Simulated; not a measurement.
# Dy2N4H8, a composed functional: a self-consistent calculation at fixed positions

Program: an electronic-structure code (development build), plane waves with its own PAW datasets. The cell is a known structure type with other elements put in, then strained and with its atoms displaced. It was generated, and needn't be a real material.

## Input

Lengths are in Å, energies in eV and positions fractional. Keys for the starting density, mixing and convergence are left out.

```yaml
crystal:
  lattice:
    - [0.00069, 5.186177, 0.000175]
    - [5.186261, 0.00069, 0.000171]
    - [2.593304, 2.593259, -5.196176]
  atoms:
    - { symbol: Dy, position: [0.996022, 0.995555, 0.002933] }
    - { symbol: Dy, position: [0.743123, 0.255238, 0.501645] }
    - { symbol: "N", position: [0.248773, 0.24536, 0.505799] }
    - { symbol: "N", position: [0.002396, 0.501403, 0.003251] }
    - { symbol: "N", position: [0.50335, 0.991062, 0.998672] }
    - { symbol: "N", position: [0.75018, 0.735935, 0.506519] }
    - { symbol: H, position: [0.307881, 0.451493, 0.39351] }
    - { symbol: H, position: [0.210451, 0.562238, 0.878488] }
    - { symbol: H, position: [0.317046, 0.153612, 0.383421] }
    - { symbol: H, position: [0.905397, 0.558488, 0.881203] }
    - { symbol: H, position: [0.444683, 0.096397, 0.111686] }
    - { symbol: H, position: [0.532436, 0.69503, 0.618174] }
    - { symbol: H, position: [0.44024, 0.786089, 0.123585] }
    - { symbol: H, position: [0.847963, 0.690102, 0.623369] }
kpoints:
  mp_grid: { grid: [4, 4, 4], shift: [0.0, 0.0, 0.0] }
magnetization:
  spin_polarized: false
scf:
  occupations: { method: fermi_dirac }
  lower_state_search: "off"
hamiltonian:
  pseudopotentials: { kind: paw }
  xc: { exchange: rpw86, correlation: lyp }
basis:
  ecutwfc: 420
```

## Result

- Free energy: -23009.7913 eV per cell, -1643.5565 eV per atom (its zero depends on the PAW datasets)
- Energy extrapolated to zero smearing: -23009.3790 eV per cell
- Valence electrons: 68
- k-points at the start of the run: 36
- Spin: not polarised

Electrons near each atom are the smooth valence density's integral over a sphere (radii in Å: Dy 1.40, N 1.02, H 0.66). The spheres may overlap, only waves up to 11 Å⁻¹ are summed, and the values aren't ionic charges.

| Atom | Electrons |
|---|---|
| Dy 1 | 17.88 |
| Dy 2 | 17.89 |
| N 3 | 5.33 |
| N 4 | 5.28 |
| N 5 | 5.31 |
| N 6 | 5.28 |
| H 7 | 1.07 |
| H 8 | 1.03 |
| H 9 | 0.98 |
| H 10 | 0.95 |
| H 11 | 0.97 |
| H 12 | 0.97 |
| H 13 | 1.05 |
| H 14 | 0.99 |

Long-wave Fourier components of the smooth valence density, as its integral over the cell times exp(-iG·r), in electrons:

| h k l | d, Å | Re | Im |
|---|---|---|---|
| 0 0 1 | 5.196 | -0.03 | 0.26 |
| 0 1 0 | 4.641 | 13.9 | -13.9 |
| 1 0 0 | 4.641 | 13.9 | 15.0 |
| 0 1 1 | 4.640 | 15.5 | 15.2 |
| 1 0 1 | 4.640 | 15.2 | -14.5 |
| 1 1 1 | 3.668 | -0.02 | 0.65 |
| 1 -1 0 | 3.667 | -0.02 | -1.29 |
| 1 1 0 | 2.997 | 9.28 | 0.38 |
| 1 1 2 | 2.996 | 9.32 | 0.26 |
| 1 -1 -1 | 2.996 | 9.29 | 1.66 |
| 1 -1 1 | 2.996 | 9.32 | 1.53 |
| 0 1 -1 | 2.881 | 14.3 | 14.5 |
| 1 0 -1 | 2.881 | 14.4 | -13.0 |
| 0 1 2 | 2.881 | 12.9 | -13.5 |

This state isn't known to be the ground state.
